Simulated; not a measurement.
# Cu2Si2Sr, HSE06: a self-consistent calculation at fixed positions

Program: an electronic-structure code (development build), plane waves with its own PAW datasets. The cell is strained, with displaced atoms. It was generated, and needn't be a real material.

## Input

Lengths are in Å, energies in eV and positions fractional. Keys for the starting density, mixing and convergence are left out.

```yaml
crystal:
  lattice:
    - [0.027859, 4.263155, 0.013619]
    - [4.26827, 0.027859, -0.018666]
    - [2.170286, 2.129294, -5.092458]
  atoms:
    - { symbol: Cu, position: [0.72807, 0.312363, 0.469606], spin: 1.0 }
    - { symbol: Cu, position: [0.223813, 0.74538, 0.50119], spin: 1.0 }
    - { symbol: Si, position: [0.371345, 0.411627, 0.225891] }
    - { symbol: Si, position: [0.643715, 0.624309, 0.76328] }
    - { symbol: Sr, position: [0.010528, 0.980533, 0.978423] }
kpoints:
  mp_grid: { grid: [3, 3, 2], shift: [0, 0, 0] }
magnetization:
  spin_polarized: true
scf:
  occupations: { method: fermi_dirac }
hamiltonian:
  pseudopotentials: { kind: paw }
  xc: hse06
basis:
  ecutwfc: 420
```

## Result

The hybrid ran on the mesh above. Its free energy and density were then corrected to a 5×5×4 mesh, by adding the change that a PBE run showed between the two meshes.

- Free energy: -18068.9680 eV per cell, -3613.7936 eV per atom (its zero depends on the PAW datasets)
- Valence electrons: 56
- k-points at the start of the run: 10
- Spin: collinear, with every site's spin moment under 0.01 μB

Electrons near each atom are the smooth valence density's integral over a sphere (radii in Å: Cu 1.40, Si 1.40, Sr 1.40). The spheres may overlap, only waves up to 11 Å⁻¹ are summed, and the values aren't ionic charges.

| Atom | Electrons |
|---|---|
| Cu 1 | 18.59 |
| Cu 2 | 18.61 |
| Si 3 | 3.42 |
| Si 4 | 3.38 |
| Sr 5 | 8.10 |

Long-wave Fourier components of the smooth valence density, as its integral over the cell times exp(-iG·r), in electrons:

| h k l | d, Å | Re | Im |
|---|---|---|---|
| 0 0 1 | 5.090 | -26.2 | -2.13 |
| 0 1 1 | 3.948 | 6.73 | 1.47 |
| 1 0 0 | 3.941 | 3.98 | -0.21 |
| 0 1 0 | 3.924 | -3.62 | 2.31 |
| 1 0 1 | 3.923 | 5.56 | 1.14 |
| 1 1 1 | 3.036 | -22.4 | -1.22 |
| 1 -1 0 | 2.997 | -20.5 | -10.1 |
| 0 1 2 | 2.667 | 4.17 | 1.48 |
| 1 0 -1 | 2.663 | 1.66 | -1.08 |
| 1 0 2 | 2.647 | -0.38 | -0.88 |
| 0 1 -1 | 2.645 | 12.6 | -2.42 |
| 1 1 2 | 2.609 | 30.8 | 5.36 |
| 1 1 0 | 2.606 | 30.4 | -0.58 |
| 1 -1 -1 | 2.594 | 29.8 | 5.27 |

This state isn't known to be the ground state.
